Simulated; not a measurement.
# Ag, PBE: a self-consistent calculation at fixed positions

Program: an electronic-structure code (development build), plane waves with its own PAW datasets. The system is an isolated atom, molecule or cluster in a periodic box.

## Input

Lengths are in Å, energies in eV and positions fractional. Keys for the starting density, mixing and convergence are left out.

```yaml
crystal:
  lattice:
    - [9.585339, 0.0, 0.0]
    - [0.0, 9.257031, 0.0]
    - [0.0, 0.0, 9.57916]
  atoms:
    - { symbol: Ag, position: [0.5, 0.5, 0.5], spin: 1.0 }
kpoints:
  mp_grid: { grid: [1, 1, 1], shift: [0.0, 0.0, 0.0] }
magnetization:
  spin_polarized: true
scf:
  occupations: { method: fermi_dirac }
hamiltonian:
  pseudopotentials: { kind: paw }
  xc: pbe
basis:
  ecutwfc: 420
```

## Result

- Free energy: -7588.0378 eV per cell, -7588.0378 eV per atom (its zero depends on the PAW datasets)
- Energy extrapolated to zero smearing: -7588.0258 eV per cell
- Valence electrons: 19
- k-points at the start of the run: 1
- Spin: collinear
- Total spin moment of the cell: about 0.9 μB

Electrons near each atom are the smooth valence density's integral over a sphere (radii in Å: Ag 1.40). The spheres may overlap, only waves up to 11 Å⁻¹ are summed, and the values aren't ionic charges. The spin moments are the program's own, from other spheres that don't overlap.

| Atom | Electrons | Spin moment, μB |
|---|---|---|
| Ag 1 | 17.79 | 0.94 |

Long-wave Fourier components of the smooth valence density, as its integral over the cell times exp(-iG·r), in electrons:

| h k l | d, Å | Re | Im |
|---|---|---|---|
| 1 0 0 | 9.585 | -18.1 | 0.00 |
| 0 0 1 | 9.579 | -18.1 | 0.00 |
| 0 1 0 | 9.257 | -18.1 | 0.00 |
| 1 0 1 | 6.776 | 17.3 | 0.00 |
| 1 0 -1 | 6.776 | 17.3 | 0.00 |
| 1 1 0 | 6.659 | 17.3 | 0.00 |
| 1 -1 0 | 6.659 | 17.3 | 0.00 |
| 0 1 1 | 6.657 | 17.3 | 0.00 |
| 0 1 -1 | 6.657 | 17.3 | 0.00 |
| 1 1 1 | 5.468 | -16.6 | 0.00 |
| 1 1 -1 | 5.468 | -16.6 | 0.00 |
| 1 -1 1 | 5.468 | -16.6 | 0.00 |
| 1 -1 -1 | 5.468 | -16.6 | 0.00 |
| 2 0 0 | 4.793 | 16.0 | 0.00 |

This state isn't known to be the ground state.
